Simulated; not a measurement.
# P4Pt8Ba, r2SCAN: a self-consistent calculation at fixed positions

Program: an electronic-structure code (development build), plane waves with its own PAW datasets. The cell is a known structure type with other elements put in, at an estimated volume. It was generated, and needn't be a real material.

## Input

Lengths are in Å, energies in eV and positions fractional. Keys for the starting density, mixing and convergence are left out.

```yaml
crystal:
  lattice:
    - [0.0, 0.0, 3.943618]
    - [5.182228, -5.182228, 1.971809]
    - [5.182228, 5.182228, -1.971809]
  atoms:
    - { symbol: P, position: [0.4259, 0.8085, 0.6603] }
    - { symbol: P, position: [0.2344, 0.3397, 0.8085] }
    - { symbol: P, position: [0.5741, 0.1915, 0.3397] }
    - { symbol: P, position: [0.7656, 0.6603, 0.1915] }
    - { symbol: Pt, position: [0.664, 0.5626, 0.8906] }
    - { symbol: Pt, position: [0.2266, 0.1094, 0.5626] }
    - { symbol: Pt, position: [0.336, 0.4374, 0.1094] }
    - { symbol: Pt, position: [0.7734, 0.8906, 0.4374] }
    - { symbol: Pt, position: [0.3651, 0.6503, 0.3805] }
    - { symbol: Pt, position: [0.0154, 0.6195, 0.6503] }
    - { symbol: Pt, position: [0.6349, 0.3497, 0.6195] }
    - { symbol: Pt, position: [0.9846, 0.3805, 0.3497] }
    - { symbol: Ba, position: [0.0, 0.0, 0.0] }
kpoints:
  mp_grid: { grid: [5, 3, 3], shift: [0.5, 0.5, 0.5] }
magnetization:
  spin_polarized: false
scf:
  occupations: { method: cold, width: 0.0103 }
  lower_state_search: "off"
hamiltonian:
  pseudopotentials: { kind: paw }
  xc: r2scan
basis:
  ecutwfc: 500
```

## Result

- Free energy: -109300.4685 eV per cell, -8407.7283 eV per atom (its zero depends on the PAW datasets)
- Energy extrapolated to zero smearing: -109300.4685 eV per cell
- Valence electrons: 174
- k-points at the start of the run: 23
- Spin: not polarised

Electrons near each atom are the smooth valence density's integral over a sphere (radii in Å: P 1.39, Pt 1.40, Ba 1.40). The spheres may overlap, only waves up to 11 Å⁻¹ are summed, and the values aren't ionic charges.

| Atom | Electrons |
|---|---|
| P 1 | 5.27 |
| P 2 | 5.27 |
| P 3 | 5.27 |
| P 4 | 5.27 |
| Pt 5 | 17.42 |
| Pt 6 | 17.42 |
| Pt 7 | 17.42 |
| Pt 8 | 17.42 |
| Pt 9 | 17.54 |
| Pt 10 | 17.54 |
| Pt 11 | 17.54 |
| Pt 12 | 17.54 |
| Ba 13 | 7.33 |

Long-wave Fourier components of the smooth valence density, as its integral over the cell times exp(-iG·r), in electrons:

| h k l | d, Å | Re | Im |
|---|---|---|---|
| 0 0 1 | 7.329 | -41.6 | 0.00 |
| 0 1 0 | 7.329 | -41.6 | 0.00 |
| 0 1 1 | 5.182 | -13.4 | 0.00 |
| 0 1 -1 | 5.182 | -13.4 | 0.00 |
| 1 0 0 | 3.686 | -0.21 | 0.00 |
| 1 0 -1 | 3.686 | -0.21 | 0.00 |
| 1 1 0 | 3.686 | -0.21 | 0.00 |
| 1 1 -1 | 3.686 | -0.21 | 0.00 |
| 0 0 2 | 3.664 | 15.4 | 0.00 |
| 0 2 0 | 3.664 | 15.4 | 0.00 |
| 0 2 1 | 3.277 | 35.0 | 0.00 |
| 0 1 2 | 3.277 | 0.28 | 0.00 |
| 0 1 -2 | 3.277 | 35.0 | 0.00 |
| 0 2 -1 | 3.277 | 0.27 | 0.00 |

This state isn't known to be the ground state.
